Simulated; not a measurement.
# Re2Na2O8, r2SCAN: a self-consistent calculation at fixed positions

Program: an electronic-structure code (development build), plane waves with its own PAW datasets. The cell is a known structure type with other elements put in, at an estimated volume. It was generated, and needn't be a real material.

## Input

Lengths are in Å, energies in eV and positions fractional. Keys for the starting density, mixing and convergence are left out.

```yaml
crystal:
  lattice:
    - [0.0, 5.3929003, 0.0]
    - [5.3929003, 0.0, 0.0]
    - [2.69644965, 2.69644965, -5.91910029]
  atoms:
    - { symbol: Re, position: [0.375, 0.125, 0.75] }
    - { symbol: Re, position: [0.625, 0.875, 0.25] }
    - { symbol: Na, position: [0.125, 0.375, 0.25] }
    - { symbol: Na, position: [0.875, 0.625, 0.75] }
    - { symbol: O, position: [0.42408, 0.27248, 0.91624] }
    - { symbol: O, position: [0.77248, 0.65968, 0.41624] }
    - { symbol: O, position: [0.15968, 0.81128, 0.91624] }
    - { symbol: O, position: [0.31128, 0.92408, 0.41624] }
    - { symbol: O, position: [0.57592, 0.72752, 0.08376] }
    - { symbol: O, position: [0.22752, 0.34032, 0.58376] }
    - { symbol: O, position: [0.84032, 0.18872, 0.08376] }
    - { symbol: O, position: [0.68872, 0.07592, 0.58376] }
kpoints:
  mp_grid: { grid: [4, 4, 3], shift: [0.0, 0.0, 0.0] }
magnetization:
  spin_polarized: false
scf:
  occupations: { method: fermi_dirac }
  lower_state_search: "off"
hamiltonian:
  pseudopotentials: { kind: paw }
  xc: r2scan
basis:
  ecutwfc: 500
```

## Result

- Free energy: -29290.4801 eV per cell, -2440.8733 eV per atom (its zero depends on the PAW datasets)
- Energy extrapolated to zero smearing: -29290.4801 eV per cell
- Valence electrons: 96
- k-points at the start of the run: 26
- Spin: not polarised

Electrons near each atom are the smooth valence density's integral over a sphere (radii in Å: Re 1.40, Na 1.40, O 0.95). The spheres may overlap, only waves up to 11 Å⁻¹ are summed, and the values aren't ionic charges.

| Atom | Electrons |
|---|---|
| Re 1 | 15.55 |
| Re 2 | 15.55 |
| Na 3 | 8.19 |
| Na 4 | 8.19 |
| O 5 | 5.77 |
| O 6 | 5.77 |
| O 7 | 5.77 |
| O 8 | 5.77 |
| O 9 | 5.77 |
| O 10 | 5.77 |
| O 11 | 5.77 |
| O 12 | 5.77 |

Long-wave Fourier components of the smooth valence density, as its integral over the cell times exp(-iG·r), in electrons:

| h k l | d, Å | Re | Im |
|---|---|---|---|
| 0 1 0 | 4.908 | 11.4 | 0.00 |
| 1 0 0 | 4.908 | -11.4 | 0.00 |
| 0 1 1 | 4.908 | 11.4 | 0.00 |
| 1 0 1 | 4.908 | 11.4 | 0.00 |
| 1 1 0 | 3.206 | -32.0 | 0.00 |
| 1 -1 -1 | 3.206 | -32.0 | 0.00 |
| 1 -1 1 | 3.206 | 32.0 | 0.00 |
| 1 1 2 | 3.206 | 32.0 | 0.00 |
| 0 1 -1 | 3.185 | -9.58 | 0.00 |
| 1 0 -1 | 3.185 | -9.58 | 0.00 |
| 0 1 2 | 3.185 | -9.58 | 0.00 |
| 1 0 2 | 3.185 | 9.58 | 0.00 |
| 0 0 2 | 2.960 | -11.4 | 0.00 |
| 0 2 1 | 2.696 | 9.41 | 0.00 |

This state isn't known to be the ground state.
